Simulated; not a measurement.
# F8Na2Au2, r2SCAN: a self-consistent calculation at fixed positions

Program: an electronic-structure code (development build), plane waves with its own PAW datasets. The cell matches entry 1510141 of the Crystallography Open Database, at 1.043 times its volume per atom.

## Input

Lengths are in Å, energies in eV and positions fractional. Keys for the starting density, mixing and convergence are left out.

```yaml
crystal:
  lattice:
    - [0.0, 5.719529, 0.0]
    - [5.719529, 0.0, 0.0]
    - [2.859764, 2.859764, -5.318959]
  atoms:
    - { symbol: F, position: [0.812, 0.312, 0.73] }
    - { symbol: F, position: [0.312, 0.458, 0.73] }
    - { symbol: F, position: [0.458, 0.958, 0.73] }
    - { symbol: F, position: [0.958, 0.812, 0.73] }
    - { symbol: F, position: [0.688, 0.542, 0.27] }
    - { symbol: F, position: [0.188, 0.688, 0.27] }
    - { symbol: F, position: [0.042, 0.188, 0.27] }
    - { symbol: F, position: [0.542, 0.042, 0.27] }
    - { symbol: Na, position: [0.25, 0.25, 0.5] }
    - { symbol: Na, position: [0.75, 0.75, 0.5] }
    - { symbol: Au, position: [0.5, 0.0, 0.0] }
    - { symbol: Au, position: [0.0, 0.5, 0.0] }
kpoints:
  mp_grid: { grid: [4, 4, 4], shift: [0.0, 0.0, 0.0] }
magnetization:
  spin_polarized: false
scf:
  occupations: { method: fermi_dirac }
  lower_state_search: "off"
hamiltonian:
  pseudopotentials: { kind: paw }
  xc: r2scan
basis:
  ecutwfc: 500
```

## Result

- Free energy: -35781.4304 eV per cell, -2981.7859 eV per atom (its zero depends on the PAW datasets)
- Energy extrapolated to zero smearing: -35781.4304 eV per cell
- Valence electrons: 112
- k-points at the start of the run: 13
- Spin: not polarised

Electrons near each atom are the smooth valence density's integral over a sphere (radii in Å: F 0.96, Na 1.40, Au 1.40). The spheres may overlap, only waves up to 11 Å⁻¹ are summed, and the values aren't ionic charges.

| Atom | Electrons |
|---|---|
| F 1 | 6.67 |
| F 2 | 6.67 |
| F 3 | 6.67 |
| F 4 | 6.67 |
| F 5 | 6.67 |
| F 6 | 6.67 |
| F 7 | 6.67 |
| F 8 | 6.67 |
| Na 9 | 8.26 |
| Na 10 | 8.26 |
| Au 11 | 17.76 |
| Au 12 | 17.76 |

Long-wave Fourier components of the smooth valence density, as the integral over the cell of the density times exp(-iG·r), in electrons:

| h k l | d, Å | Re | Im |
|---|---|---|---|
| 0 0 1 | 5.319 | 9.20 | 0.00 |
| 1 -1 0 | 4.044 | -23.0 | 0.00 |
| 1 1 1 | 4.044 | -23.0 | 0.00 |
| 1 1 0 | 3.219 | -36.9 | 0.00 |
| 1 -1 1 | 3.219 | -36.9 | 0.00 |
| 1 -1 -1 | 3.219 | -36.9 | 0.00 |
| 1 1 2 | 3.219 | -36.9 | 0.00 |
| 0 2 1 | 2.860 | 9.22 | 0.00 |
| 2 0 1 | 2.860 | 9.22 | 0.00 |
| 0 0 2 | 2.659 | -5.95 | 0.00 |
| 0 2 0 | 2.519 | 9.89 | 0.00 |
| 2 0 0 | 2.519 | 9.89 | 0.00 |
| 0 2 2 | 2.519 | 9.89 | 0.00 |
| 2 0 2 | 2.519 | 9.89 | 0.00 |

This state isn't known to be the ground state.
